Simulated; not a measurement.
# Ti2Ni2Sb2F2, r2SCAN +U: a self-consistent calculation at fixed positions

Program: an electronic-structure code (development build), plane waves with its own PAW datasets. The cell is a known structure type with other elements put in, at an estimated volume. It was generated, and needn't be a real material.

## Input

Lengths are in Å, energies in eV and positions fractional. Keys for the starting density, mixing and convergence are left out.

```yaml
crystal:
  lattice:
    - [3.942192, 0.0, 0.0]
    - [0.0, 3.942192, 0.0]
    - [0.0, 0.0, 8.385078]
  atoms:
    - { symbol: Ti, position: [0.25, 0.25, 0.35865] }
    - { symbol: Ti, position: [0.75, 0.75, 0.64135] }
    - { symbol: Ni, position: [0.25, 0.75, 0.0] }
    - { symbol: Ni, position: [0.75, 0.25, 0.0] }
    - { symbol: Sb, position: [0.25, 0.25, 0.81486] }
    - { symbol: Sb, position: [0.75, 0.75, 0.18514] }
    - { symbol: F, position: [0.25, 0.75, 0.5] }
    - { symbol: F, position: [0.75, 0.25, 0.5] }
kpoints:
  mp_grid: { grid: [5, 5, 2], shift: [0.0, 0.0, 0.5] }
magnetization:
  spin_polarized: true
scf:
  occupations: { method: cold, width: 0.2111 }
hamiltonian:
  pseudopotentials: { kind: paw }
  xc: r2scan
  hubbard:
    projectors: all-electron-ortho-atomic
    sites:
      - { species: Ni, l: d, u_eff: 3.01 }
      - { species: Ti, l: d, u_eff: 2.89 }
      - { species: F, l: p, u_eff: 0.0 }
    v: [{ species: [Ni, F], l: [d, p], v: 1.48, r_cut: 5.031 }]
total_charge: -1
basis:
  ecutwfc: 500
```

## Result

- Free energy: -31302.7226 eV per cell, -3912.8403 eV per atom (its zero depends on the PAW datasets)
- Energy extrapolated to zero smearing: -31302.7241 eV per cell
- Valence electrons: 105
- k-points at the start of the run: 6
- Spin: collinear
- Total spin moment of the cell: about 3.3 μB

Electrons near each atom are the smooth valence density's integral over a sphere (radii in Å: Ti 1.40, Ni 1.38, Sb 1.40, F 0.96). The spheres may overlap, only waves up to 11 Å⁻¹ are summed, and the values aren't ionic charges. The spin moments are the program's own, from other spheres that don't overlap.

| Atom | Electrons | Spin moment, μB |
|---|---|---|
| Ti 1 | 10.61 | 1.47 |
| Ti 2 | 10.61 | 1.47 |
| Ni 3 | 17.91 | -0.11 |
| Ni 4 | 17.91 | -0.11 |
| Sb 5 | 13.47 | -0.06 |
| Sb 6 | 13.47 | -0.06 |
| F 7 | 6.77 | 0.01 |
| F 8 | 6.77 | 0.01 |

Long-wave Fourier components of the smooth valence density, as its integral over the cell times exp(-iG·r), in electrons:

| h k l | d, Å | Re | Im |
|---|---|---|---|
| 0 0 1 | 8.385 | 18.2 | 0.00 |
| 0 0 2 | 4.192 | 24.3 | 0.00 |
| 0 1 1 | 3.568 | 5.98 | 0.00 |
| 0 1 -1 | 3.568 | -5.98 | 0.00 |
| 1 0 1 | 3.568 | 5.98 | 0.00 |
| 1 0 -1 | 3.568 | -5.98 | 0.00 |
| 0 1 2 | 2.872 | 26.1 | 0.00 |
| 0 1 -2 | 2.872 | -26.1 | 0.00 |
| 1 0 2 | 2.872 | 26.1 | 0.00 |
| 1 0 -2 | 2.872 | -26.1 | 0.00 |
| 0 0 3 | 2.795 | 12.6 | 0.00 |
| 1 1 0 | 2.788 | 6.43 | 0.00 |
| 1 -1 0 | 2.788 | -6.43 | 0.00 |
| 1 1 1 | 2.645 | 17.6 | 0.00 |

A later search on this cell and these settings reached a lower state, so the state above isn't the ground state.
